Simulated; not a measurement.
# K2RhSb4, r2SCAN: a self-consistent calculation at fixed positions

Program: an electronic-structure code (development build), plane waves with its own PAW datasets. The cell is a known structure type with other elements put in, at an estimated volume. It was generated, and needn't be a real material.

## Input

Lengths are in Å, energies in eV and positions fractional. Keys for the starting density, mixing and convergence are left out.

```yaml
crystal:
  lattice:
    - [0.0, 4.62775287, 0.0]
    - [4.62775287, 0.0, 0.0]
    - [2.31387643, 2.31387643, -7.54647746]
  atoms:
    - { symbol: K, position: [0.35377, 0.35377, 0.29246] }
    - { symbol: K, position: [0.64623, 0.64623, 0.70754] }
    - { symbol: Rh, position: [0.0, 0.0, 0.0] }
    - { symbol: Sb, position: [0.5, 0.0, 0.0] }
    - { symbol: Sb, position: [0.0, 0.5, 0.0] }
    - { symbol: Sb, position: [0.15331, 0.15331, 0.69338] }
    - { symbol: Sb, position: [0.84669, 0.84669, 0.30662] }
kpoints:
  mp_grid: { grid: [4, 4, 3], shift: [0.0, 0.0, 0.0] }
magnetization:
  spin_polarized: false
scf:
  occupations: { method: fermi_dirac, width: 0.0266 }
  lower_state_search: "off"
hamiltonian:
  pseudopotentials: { kind: paw }
  xc: r2scan
basis:
  ecutwfc: 500
```

## Result

- Free energy: -35491.2255 eV per cell, -5070.1751 eV per atom (its zero depends on the PAW datasets)
- Energy extrapolated to zero smearing: -35491.2228 eV per cell
- Valence electrons: 95
- k-points at the start of the run: 17
- Spin: not polarised

Electrons near each atom are the smooth valence density's integral over a sphere (radii in Å: K 1.40, Rh 1.40, Sb 1.40). The spheres may overlap, only waves up to 11 Å⁻¹ are summed, and the values aren't ionic charges.

| Atom | Electrons |
|---|---|
| K 1 | 8.02 |
| K 2 | 8.02 |
| Rh 3 | 17.75 |
| Sb 4 | 13.56 |
| Sb 5 | 13.56 |
| Sb 6 | 13.35 |
| Sb 7 | 13.35 |

Long-wave Fourier components of the smooth valence density, as its integral over the cell times exp(-iG·r), in electrons:

| h k l | d, Å | Re | Im |
|---|---|---|---|
| 0 0 1 | 7.546 | 29.0 | 0.00 |
| 0 1 0 | 4.424 | 18.7 | 0.00 |
| 0 1 1 | 4.424 | 18.7 | 0.00 |
| 1 0 0 | 4.424 | 18.7 | 0.00 |
| 1 0 1 | 4.424 | 18.7 | 0.00 |
| 0 0 2 | 3.773 | 7.24 | 0.00 |
| 0 1 2 | 3.406 | 3.17 | 0.00 |
| 0 1 -1 | 3.406 | 3.17 | 0.00 |
| 1 0 2 | 3.406 | 3.17 | 0.00 |
| 1 0 -1 | 3.406 | 3.17 | 0.00 |
| 1 1 1 | 3.272 | 22.3 | 0.00 |
| 1 -1 0 | 3.272 | 22.3 | 0.00 |
| 1 1 0 | 3.002 | -15.7 | 0.00 |
| 1 1 2 | 3.002 | -15.7 | 0.00 |

This state isn't known to be the ground state.
